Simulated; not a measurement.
# VP, PBE with spin-orbit coupling: a self-consistent calculation at fixed positions

Program: an electronic-structure code (development build), plane waves with its own PAW datasets. The cell is a known structure type with other elements put in, then strained and with its atoms displaced. It was generated, and needn't be a real material.

## Input

Lengths are in Å, energies in eV and positions fractional. Keys for the starting density, mixing and convergence are left out.

```yaml
crystal:
  lattice:
    - [0.023952, 2.460313, 2.453703]
    - [2.496201, 0.013655, 2.464]
    - [2.508082, 2.482491, 0.001775]
  atoms:
    - { symbol: V, position: [0.990784, 0.93265, 0.077617] }
    - { symbol: P, position: [0.51037, 0.540627, 0.461022] }
kpoints:
  mp_grid: { grid: [6, 6, 6], shift: [0.5, 0.5, 0.0] }
magnetization:
  noncollinear: true
  spin_orbit: true
scf:
  occupations: { method: fermi_dirac }
hamiltonian:
  pseudopotentials: { kind: paw_fr }
  xc: pbe
basis:
  ecutwfc: 420
```

## Result

- Free energy: -3668.6548 eV per cell, -1834.3274 eV per atom (its zero depends on the PAW datasets)
- Energy extrapolated to zero smearing: -3668.6112 eV per cell
- Valence electrons: 18
- k-points at the start of the run: 108
- Spin: spinor wavefunctions, with every site's spin moment under 0.01 μB

Electrons near each atom are the smooth valence density's integral over a sphere (radii in Å: V 1.40, P 1.39). The spheres may overlap, only waves up to 11 Å⁻¹ are summed, and the values aren't ionic charges.

| Atom | Electrons |
|---|---|
| V 1 | 12.45 |
| P 2 | 4.99 |

Long-wave Fourier components of the smooth valence density, as the integral over the cell of the density times exp(-iG·r), in electrons:

| h k l | d, Å | Re | Im |
|---|---|---|---|
| 1 1 1 | 2.868 | 6.42 | 0.08 |
| 0 0 1 | 2.865 | 5.52 | -4.28 |
| 0 1 0 | 2.847 | 5.75 | 3.80 |
| 1 0 0 | 2.831 | 6.38 | 0.59 |
| 0 1 1 | 2.490 | 8.20 | -0.47 |
| 1 0 1 | 2.464 | 7.41 | -2.77 |
| 1 1 0 | 2.458 | 7.16 | 2.95 |
| 1 1 2 | 1.764 | 4.33 | -2.28 |
| 1 2 1 | 1.754 | 4.41 | 1.91 |
| 1 0 -1 | 1.745 | 4.09 | 2.44 |
| 0 1 -1 | 1.743 | 2.92 | 3.73 |
| 1 -1 0 | 1.739 | 4.47 | -1.68 |
| 2 1 1 | 1.737 | 4.65 | 0.23 |
| 1 2 2 | 1.506 | 3.99 | -0.27 |

A later search on this cell and these settings reached a state 2.9 meV per atom lower, so the state above isn't the ground state.
